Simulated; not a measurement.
# Al2LiPd, PBE +U: a self-consistent calculation at fixed positions

Program: an electronic-structure code (development build), plane waves with its own PAW datasets. The cell is strained, with displaced atoms. It was generated, and needn't be a real material.

## Input

Lengths are in Å, energies in eV and positions fractional. Keys for the starting density, mixing and convergence are left out.

```yaml
crystal:
  lattice:
    - [0.073977, 3.01326, 2.987382]
    - [3.028014, -0.009518, 3.070877]
    - [3.028413, 3.097154, -0.009917]
  atoms:
    - { symbol: Al, position: [0.255281, 0.227841, 0.26099], spin: 0.0 }
    - { symbol: Al, position: [0.761533, 0.793256, 0.692146], spin: 0.0 }
    - { symbol: Li, position: [0.016842, 0.050273, 0.940429], spin: 0.0 }
    - { symbol: Pd, position: [0.541702, 0.498646, 0.465589], spin: 1.0 }
kpoints:
  mp_grid: { grid: [5, 5, 5], shift: [0.5, 0.0, 0.0] }
magnetization:
  spin_polarized: true
scf:
  occupations: { method: cold, width: 0.2849 }
  lower_state_search: "off"
hamiltonian:
  pseudopotentials: { kind: paw }
  xc: pbe
  hubbard: { projectors: atomic, sites: [{ species: Pd, l: d, u_eff: 1.1 }] }
basis:
  ecutwfc: 420
```

## Result

- Free energy: -8254.6426 eV per cell, -2063.6607 eV per atom (its zero depends on the PAW datasets)
- Energy extrapolated to zero smearing: -8254.6423 eV per cell
- Valence electrons: 27
- k-points at the start of the run: 63
- Spin: collinear, with every site's spin moment under 0.01 μB

Electrons near each atom are the smooth valence density's integral over a sphere (radii in Å: Al 1.40, Li 1.40, Pd 1.40). The spheres may overlap, only waves up to 11 Å⁻¹ are summed, and the values aren't ionic charges.

| Atom | Electrons |
|---|---|
| Al 1 | 2.28 |
| Al 2 | 2.25 |
| Li 3 | 3.19 |
| Pd 4 | 17.61 |

Eigenvalues of the Hubbard occupation matrices (spin up; spin down):

- Pd 4 4d: 0.97 0.97 0.98 0.98 0.98; 0.97 0.97 0.98 0.98 0.98

Long-wave Fourier components of the smooth valence density, as its integral over the cell times exp(-iG·r), in electrons:

| h k l | d, Å | Re | Im |
|---|---|---|---|
| 0 1 0 | 3.531 | -10.7 | -0.81 |
| 0 0 1 | 3.531 | -11.3 | -2.10 |
| 1 1 1 | 3.518 | -11.0 | 0.39 |
| 1 0 0 | 3.404 | -10.3 | 3.11 |
| 1 0 1 | 3.058 | 12.6 | -0.14 |
| 1 1 0 | 3.032 | 12.1 | -3.63 |
| 0 1 1 | 2.990 | 12.2 | 2.64 |
| 0 1 -1 | 2.188 | 9.19 | -2.66 |
| 1 1 2 | 2.165 | 9.39 | 1.93 |
| 1 2 1 | 2.156 | 9.39 | -0.77 |
| 2 1 1 | 2.120 | 8.88 | -2.56 |
| 1 -1 0 | 2.111 | 8.86 | -1.79 |
| 1 0 -1 | 2.103 | 8.12 | -4.27 |
| 1 0 2 | 1.863 | -5.36 | -0.25 |

This state isn't known to be the ground state.
